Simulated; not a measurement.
# Br6Ti2Cs2, PBE: a self-consistent calculation at fixed positions

Program: an electronic-structure code (development build), plane waves with its own PAW datasets. The cell is a slab in vacuum. It was generated, and needn't be a real material.

## Input

Lengths are in Å, energies in eV and positions fractional. Keys for the starting density, mixing and convergence are left out.

```yaml
crystal:
  lattice:
    - [6.624631, 0.0, 0.0]
    - [0.097625, 7.727453, 0.0]
    - [0.0, 0.0, 18.78955698]
  atoms:
    - { symbol: Br, position: [0.214311, 0.485957, 0.5588249] }
    - { symbol: Br, position: [0.706077, 0.223801, 0.62225084] }
    - { symbol: Br, position: [0.201067, 0.005199, 0.56645384] }
    - { symbol: Br, position: [0.754606, 0.018213, 0.44342034] }
    - { symbol: Br, position: [0.241934, 0.258569, 0.37774916] }
    - { symbol: Br, position: [0.741221, 0.517892, 0.44876589] }
    - { symbol: Ti, position: [0.975044, 0.256141, 0.5053772] }
    - { symbol: Ti, position: [0.475977, 0.238465, 0.50358726] }
    - { symbol: Cs, position: [0.705392, 0.760255, 0.62210602] }
    - { symbol: Cs, position: [0.225862, 0.761914, 0.38315195] }
kpoints:
  mp_grid: { grid: [3, 3, 1], shift: [0.5, 0.5, 0.0] }
magnetization:
  spin_polarized: false
scf:
  occupations: { method: fermi_dirac }
hamiltonian:
  pseudopotentials: { kind: paw }
  xc: pbe
basis:
  ecutwfc: 420
efield:
  axis: 3
  dipole_correction: true
```

## Result

- Free energy: -33052.3797 eV per cell, -3305.2380 eV per atom (its zero depends on the PAW datasets)
- Energy extrapolated to zero smearing: -33052.1269 eV per cell
- Valence electrons: 84
- k-points at the start of the run: 5
- Spin: not polarised

Electrons near each atom are the smooth valence density's integral over a sphere (radii in Å: Br 1.40, Ti 1.40, Cs 1.40). The spheres may overlap, only waves up to 11 Å⁻¹ are summed, and the values aren't ionic charges.

| Atom | Electrons |
|---|---|
| Br 1 | 6.11 |
| Br 2 | 6.09 |
| Br 3 | 6.09 |
| Br 4 | 6.11 |
| Br 5 | 6.05 |
| Br 6 | 6.07 |
| Ti 7 | 10.65 |
| Ti 8 | 10.57 |
| Cs 9 | 6.67 |
| Cs 10 | 6.67 |

Long-wave Fourier components of the smooth valence density, as the integral over the cell of the density times exp(-iG·r), in electrons:

| h k l | d, Å | Re | Im |
|---|---|---|---|
| 0 0 1 | 18.790 | -71.8 | 1.56 |
| 0 0 2 | 9.395 | 43.2 | -2.33 |
| 0 1 0 | 7.728 | 2.07 | -20.5 |
| 0 1 1 | 7.147 | -0.79 | 21.4 |
| 0 1 -1 | 7.147 | -2.00 | 19.4 |
| 1 0 0 | 6.624 | 0.78 | 0.07 |
| 0 0 3 | 6.263 | -14.9 | 2.18 |
| 1 0 1 | 6.247 | -9.68 | -2.13 |
| 1 0 -1 | 6.247 | 7.37 | 1.66 |
| 0 1 2 | 5.968 | -1.64 | -21.4 |
| 0 1 -2 | 5.968 | 1.27 | -18.7 |
| 1 0 2 | 5.414 | 10.2 | 2.75 |
| 1 0 -2 | 5.414 | -6.46 | -1.30 |
| 1 1 0 | 5.061 | -1.14 | 1.15 |

This state isn't known to be the ground state.
